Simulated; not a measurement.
# Cd2Ge2Li4S8, r2SCAN: a self-consistent calculation at fixed positions

Program: an electronic-structure code (development build), plane waves with its own PAW datasets. The cell is a known structure type with other elements put in, at an estimated volume, with no exact symmetry. It was generated, and needn't be a real material.

## Input

Lengths are in Å, energies in eV and positions fractional. Keys for the starting density, mixing and convergence are left out.

```yaml
crystal:
  lattice:
    - [7.90464291, 0.18323069, 0.0774581]
    - [0.16221067, 7.06939209, 0.10698404]
    - [0.06375726, 0.09947102, 6.00194594]
  atoms:
    - { symbol: Cd, position: [0.97099, 0.851324, 0.369584] }
    - { symbol: Cd, position: [0.505792, 0.135403, 0.870952] }
    - { symbol: Ge, position: [0.492749, 0.859573, 0.362989] }
    - { symbol: Ge, position: [0.006285, 0.164959, 0.877757] }
    - { symbol: Li, position: [0.763909, 0.661194, 0.884724] }
    - { symbol: Li, position: [0.765625, 0.326723, 0.362228] }
    - { symbol: Li, position: [0.235116, 0.685683, 0.879411] }
    - { symbol: Li, position: [0.2668, 0.331118, 0.400153] }
    - { symbol: S, position: [0.998183, 0.853672, 0.780832] }
    - { symbol: S, position: [0.503593, 0.155956, 0.292268] }
    - { symbol: S, position: [0.733727, 0.670115, 0.256783] }
    - { symbol: S, position: [0.75719, 0.319432, 0.748683] }
    - { symbol: S, position: [0.2727, 0.69234, 0.25536] }
    - { symbol: S, position: [0.225983, 0.344976, 0.747154] }
    - { symbol: S, position: [0.49294, 0.819104, 0.729513] }
    - { symbol: S, position: [0.008009, 0.204322, 0.212485] }
kpoints:
  mp_grid: { grid: [3, 3, 3], shift: [0.5, 0.5, 0.5] }
magnetization:
  spin_polarized: false
scf:
  occupations: { method: fermi_dirac }
  lower_state_search: "off"
hamiltonian:
  pseudopotentials: { kind: paw }
  xc: r2scan
basis:
  ecutwfc: 500
```

## Result

- Free energy: -33223.7119 eV per cell, -2076.4820 eV per atom (its zero depends on the PAW datasets)
- Energy extrapolated to zero smearing: -33223.7119 eV per cell
- Valence electrons: 128
- k-points at the start of the run: 14
- Spin: not polarised

Electrons near each atom are the smooth valence density's integral over a sphere (radii in Å: Cd 1.40, Ge 1.40, Li 1.40, S 1.32). The spheres may overlap, only waves up to 11 Å⁻¹ are summed, and the values aren't ionic charges.

| Atom | Electrons |
|---|---|
| Cd 1 | 18.73 |
| Cd 2 | 18.75 |
| Ge 3 | 13.31 |
| Ge 4 | 13.33 |
| Li 5 | 2.89 |
| Li 6 | 3.01 |
| Li 7 | 3.05 |
| Li 8 | 3.11 |
| S 9 | 5.42 |
| S 10 | 5.50 |
| S 11 | 5.40 |
| S 12 | 5.38 |
| S 13 | 5.36 |
| S 14 | 5.38 |
| S 15 | 5.46 |
| S 16 | 5.59 |

Long-wave Fourier components of the smooth valence density, as the integral over the cell of the density times exp(-iG·r), in electrons:

| h k l | d, Å | Re | Im |
|---|---|---|---|
| 1 0 0 | 7.897 | -0.10 | 2.69 |
| 0 1 0 | 7.061 | 32.9 | -0.17 |
| 0 0 1 | 5.999 | 0.66 | -0.61 |
| 1 1 0 | 5.387 | -4.53 | 5.82 |
| 1 -1 0 | 5.148 | -2.24 | -3.06 |
| 1 0 1 | 4.822 | -0.68 | -6.42 |
| 1 0 -1 | 4.733 | -4.95 | 3.91 |
| 0 1 1 | 4.643 | 27.9 | -25.2 |
| 0 1 -1 | 4.503 | -26.8 | -24.0 |
| 1 1 1 | 4.084 | -1.81 | -6.03 |
| 2 0 0 | 3.949 | 43.4 | 4.78 |
| 1 1 -1 | 3.937 | -1.90 | -0.57 |
| 1 -1 -1 | 3.926 | -4.90 | 6.60 |
| 1 -1 1 | 3.888 | -5.29 | -5.12 |

This state isn't known to be the ground state.
